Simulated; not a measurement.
# O12Ge4V4, PBE +U: a self-consistent calculation at fixed positions

Program: an electronic-structure code (development build), plane waves with its own PAW datasets. The cell is a known structure type with other elements put in, at an estimated volume. It was generated, and needn't be a real material.

## Input

Lengths are in Å, energies in eV and positions fractional. Keys for the starting density, mixing and convergence are left out.

```yaml
crystal:
  lattice:
    - [4.81209183, 8.52141265, 0.0]
    - [4.81209183, -8.52141265, 0.0]
    - [0.0, 0.0, 2.93738062]
  atoms:
    - { symbol: O, position: [0.48, 0.327, 0.5] }
    - { symbol: O, position: [0.98, 0.827, 0.5] }
    - { symbol: O, position: [0.423, 0.77, 0.5] }
    - { symbol: O, position: [0.923, 0.27, 0.5] }
    - { symbol: O, position: [0.151, 0.151, 0.0] }
    - { symbol: O, position: [0.651, 0.651, 0.0] }
    - { symbol: O, position: [0.099, 0.599, 0.0] }
    - { symbol: O, position: [0.599, 0.099, 0.0] }
    - { symbol: Ge, position: [0.04, 0.04, 0.5] }
    - { symbol: Ge, position: [0.54, 0.54, 0.5] }
    - { symbol: Ge, position: [0.21, 0.71, 0.5] }
    - { symbol: Ge, position: [0.71, 0.21, 0.5] }
    - { symbol: V, position: [0.375, 0.125, 0.0] }
    - { symbol: V, position: [0.875, 0.625, 0.0] }
    - { symbol: V, position: [0.125, 0.375, 0.0] }
    - { symbol: V, position: [0.625, 0.875, 0.0] }
    - { symbol: O, position: [0.327, 0.48, 0.5] }
    - { symbol: O, position: [0.827, 0.98, 0.5] }
    - { symbol: O, position: [0.27, 0.923, 0.5] }
    - { symbol: O, position: [0.77, 0.423, 0.5] }
kpoints:
  mp_grid: { grid: [2, 2, 6], shift: [0.5, 0.5, 0.5] }
magnetization:
  spin_polarized: true
scf:
  occupations: { method: fermi_dirac }
hamiltonian:
  pseudopotentials: { kind: paw }
  xc: pbe
  hubbard:
    projectors: all-electron-ortho-atomic
    sites: [{ species: V, l: d, u_eff: 3.82 }]
basis:
  ecutwfc: 420
```

## Result

- Free energy: -35626.9798 eV per cell, -1781.3490 eV per atom (its zero depends on the PAW datasets)
- Energy extrapolated to zero smearing: -35626.9289 eV per cell
- Valence electrons: 180
- k-points at the start of the run: 6
- Spin: collinear
- Total spin moment of the cell: about 11.5 μB

Electrons near each atom are the smooth valence density's integral over a sphere (radii in Å: O 0.95, Ge 1.40, V 1.40). The spheres may overlap, only waves up to 11 Å⁻¹ are summed, and the values aren't ionic charges. The spin moments are the program's own, from other spheres that don't overlap.

| Atom | Electrons | Spin moment, μB |
|---|---|---|
| O 1 | 5.65 | -0.03 |
| O 2 | 5.65 | -0.03 |
| O 3 | 5.65 | -0.03 |
| O 4 | 5.65 | -0.03 |
| O 5 | 5.77 | 0.00 |
| O 6 | 5.77 | 0.00 |
| O 7 | 5.77 | 0.00 |
| O 8 | 5.77 | 0.00 |
| Ge 9 | 14.16 | 0.01 |
| Ge 10 | 14.16 | 0.01 |
| Ge 11 | 14.16 | 0.01 |
| Ge 12 | 14.16 | 0.01 |
| V 13 | 11.86 | 2.32 |
| V 14 | 11.86 | 2.32 |
| V 15 | 11.86 | 2.32 |
| V 16 | 11.86 | 2.32 |
| O 17 | 5.65 | -0.03 |
| O 18 | 5.65 | -0.03 |
| O 19 | 5.65 | -0.03 |
| O 20 | 5.65 | -0.03 |

Long-wave Fourier components of the smooth valence density, as its integral over the cell times exp(-iG·r), in electrons:

| h k l | d, Å | Re | Im |
|---|---|---|---|
| 1 1 0 | 4.812 | 6.89 | 0.00 |
| 2 -2 0 | 4.261 | 10.1 | 0.00 |
| 0 2 0 | 4.190 | 0.00 | -17.7 |
| 2 0 0 | 4.190 | 0.00 | -17.7 |
| 1 -3 0 | 3.190 | 58.1 | 0.00 |
| 3 -1 0 | 3.190 | 58.1 | 0.00 |
| 0 0 1 | 2.937 | -22.6 | 0.00 |
| 1 1 1 | 2.507 | -75.0 | 0.00 |
| 1 1 -1 | 2.507 | -75.0 | 0.00 |
| 2 -4 0 | 2.446 | 0.00 | 58.3 |
| 4 -2 0 | 2.446 | 0.00 | -58.3 |
| 2 -2 1 | 2.418 | -36.3 | 0.00 |
| 2 -2 -1 | 2.418 | -36.3 | 0.00 |
| 2 2 0 | 2.406 | 11.4 | 0.00 |

This state isn't known to be the ground state.
